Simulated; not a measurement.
# Si4Ce2Mn2, r2SCAN: a self-consistent calculation at fixed positions

Program: an electronic-structure code (development build), plane waves with its own PAW datasets. The cell is a crystal's, with a point defect. It was generated, and needn't be a real material.

## Input

Lengths are in Å, energies in eV and positions fractional. Keys for the starting density, mixing and convergence are left out.

```yaml
crystal:
  lattice:
    - [4.080533, 0.063274, -0.050174]
    - [1.905428, -8.740515, 0.013343]
    - [0.049236, 0.017696, -3.935747]
  atoms:
    - { symbol: Si, position: [0.492155, 0.070902, 0.760987] }
    - { symbol: Si, position: [0.530712, 0.927635, 0.246006] }
    - { symbol: Ce, position: [0.096199, 0.789633, 0.754423] }
    - { symbol: Ce, position: [0.915805, 0.201655, 0.261885] }
    - { symbol: Si, position: [0.320183, 0.354631, 0.72786] }
    - { symbol: Mn, position: [0.687942, 0.657868, 0.267223] }
    - { symbol: Mn, position: [0.751737, 0.510519, 0.734853] }
    - { symbol: Si, position: [0.264122, 0.497289, 0.276773] }
kpoints:
  mp_grid: { grid: [5, 2, 5], shift: [0.5, 0.0, 0.0] }
magnetization:
  spin_polarized: false
scf:
  occupations: { method: fermi_dirac, width: 0.1297 }
  lower_state_search: standard
hamiltonian:
  pseudopotentials: { kind: paw }
  xc: r2scan
basis:
  ecutwfc: 500
```

## Result

- Free energy: -23546.0605 eV per cell, -2943.2576 eV per atom (its zero depends on the PAW datasets)
- Energy extrapolated to zero smearing: -23545.7557 eV per cell
- Valence electrons: 70
- k-points at the start of the run: 26
- Spin: not polarised

Electrons near each atom are the smooth valence density's integral over a sphere (radii in Å: Si 1.40, Ce 1.40, Mn 1.40). The spheres may overlap, only waves up to 11 Å⁻¹ are summed, and the values aren't ionic charges.

| Atom | Electrons |
|---|---|
| Si 1 | 3.65 |
| Si 2 | 3.68 |
| Ce 3 | 9.37 |
| Ce 4 | 9.38 |
| Si 5 | 3.79 |
| Mn 6 | 14.94 |
| Mn 7 | 14.80 |
| Si 8 | 3.66 |

Long-wave Fourier components of the smooth valence density, as the integral over the cell of the density times exp(-iG·r), in electrons:

| h k l | d, Å | Re | Im |
|---|---|---|---|
| 0 1 0 | 8.769 | -15.6 | 10.3 |
| 0 2 0 | 4.384 | -0.80 | -11.6 |
| 1 0 0 | 3.999 | 2.00 | 19.4 |
| 1 1 0 | 3.946 | -2.22 | -18.2 |
| 0 0 1 | 3.935 | -3.21 | 0.04 |
| 0 1 -1 | 3.601 | 2.08 | 4.54 |
| 0 1 1 | 3.579 | 2.53 | -5.26 |
| 1 -1 0 | 3.394 | 7.65 | -11.1 |
| 1 2 0 | 3.297 | 7.37 | 9.05 |
| 0 2 -1 | 2.941 | 11.5 | -11.6 |
| 0 3 0 | 2.923 | -5.78 | 2.66 |
| 0 2 1 | 2.916 | -12.2 | 13.9 |
| 1 0 1 | 2.842 | 3.89 | 1.54 |
| 1 1 1 | 2.817 | -3.52 | 6.37 |

This state isn't known to be the ground state. Spin polarisation was switched off, and a magnetic state may lie much lower.
